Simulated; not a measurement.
# Sr2Au2O4, r2SCAN: a self-consistent calculation at fixed positions

Program: an electronic-structure code (development build), plane waves with its own PAW datasets. The cell is a known structure type with other elements put in, then strained and with its atoms displaced. It was generated, and needn't be a real material.

## Input

Lengths are in Å, energies in eV and positions fractional. Keys for the starting density, mixing and convergence are left out.

```yaml
crystal:
  lattice:
    - [3.716546, 0.016421, -0.034639]
    - [1.820759, -8.660717, -0.099914]
    - [0.03787, -0.039525, -4.001559]
  atoms:
    - { symbol: Sr, position: [0.339006, 0.343646, 0.738605] }
    - { symbol: Sr, position: [0.648131, 0.671492, 0.237646] }
    - { symbol: Au, position: [0.064404, 0.881842, 0.774746] }
    - { symbol: Au, position: [0.954978, 0.113084, 0.245077] }
    - { symbol: O, position: [0.940058, 0.123139, 0.762282] }
    - { symbol: O, position: [0.054244, 0.886055, 0.230946] }
    - { symbol: O, position: [0.169695, 0.643408, 0.729578] }
    - { symbol: O, position: [0.787162, 0.364064, 0.21842] }
kpoints:
  mp_grid: { grid: [5, 2, 5], shift: [0.0, 0.0, 0.5] }
magnetization:
  spin_polarized: false
scf:
  occupations: { method: fermi_dirac }
  lower_state_search: "off"
hamiltonian:
  pseudopotentials: { kind: paw }
  xc: r2scan
total_charge: -1
basis:
  ecutwfc: 500
```

## Result

- Free energy: -35698.3825 eV per cell, -4462.2978 eV per atom (its zero depends on the PAW datasets)
- Energy extrapolated to zero smearing: -35698.3223 eV per cell
- Valence electrons: 83
- k-points at the start of the run: 26
- Spin: not polarised

Electrons near each atom are the smooth valence density's integral over a sphere (radii in Å: Sr 1.40, Au 1.40, O 0.95). The spheres may overlap, only waves up to 11 Å⁻¹ are summed, and the values aren't ionic charges.

| Atom | Electrons |
|---|---|
| Sr 1 | 8.09 |
| Sr 2 | 8.10 |
| Au 3 | 18.59 |
| Au 4 | 18.47 |
| O 5 | 5.83 |
| O 6 | 5.93 |
| O 7 | 5.67 |
| O 8 | 5.64 |

Long-wave Fourier components of the smooth valence density, as its integral over the cell times exp(-iG·r), in electrons:

| h k l | d, Å | Re | Im |
|---|---|---|---|
| 0 1 0 | 8.667 | 18.6 | 0.77 |
| 0 2 0 | 4.334 | -3.77 | 0.74 |
| 0 0 1 | 4.000 | 4.02 | -0.04 |
| 0 1 1 | 3.659 | -6.85 | -0.15 |
| 1 0 0 | 3.640 | 31.8 | -1.16 |
| 1 1 0 | 3.627 | 34.3 | -0.66 |
| 0 1 -1 | 3.606 | 11.4 | 1.57 |
| 1 -1 0 | 3.138 | 16.6 | -1.26 |
| 1 2 0 | 3.113 | 15.0 | -1.82 |
| 0 2 1 | 2.969 | -13.1 | 1.57 |
| 0 2 -1 | 2.911 | 13.2 | 3.36 |
| 0 3 0 | 2.889 | -2.00 | -1.98 |
| 1 1 1 | 2.718 | -16.6 | -1.80 |
| 1 0 1 | 2.712 | 21.1 | 1.96 |

This state isn't known to be the ground state.
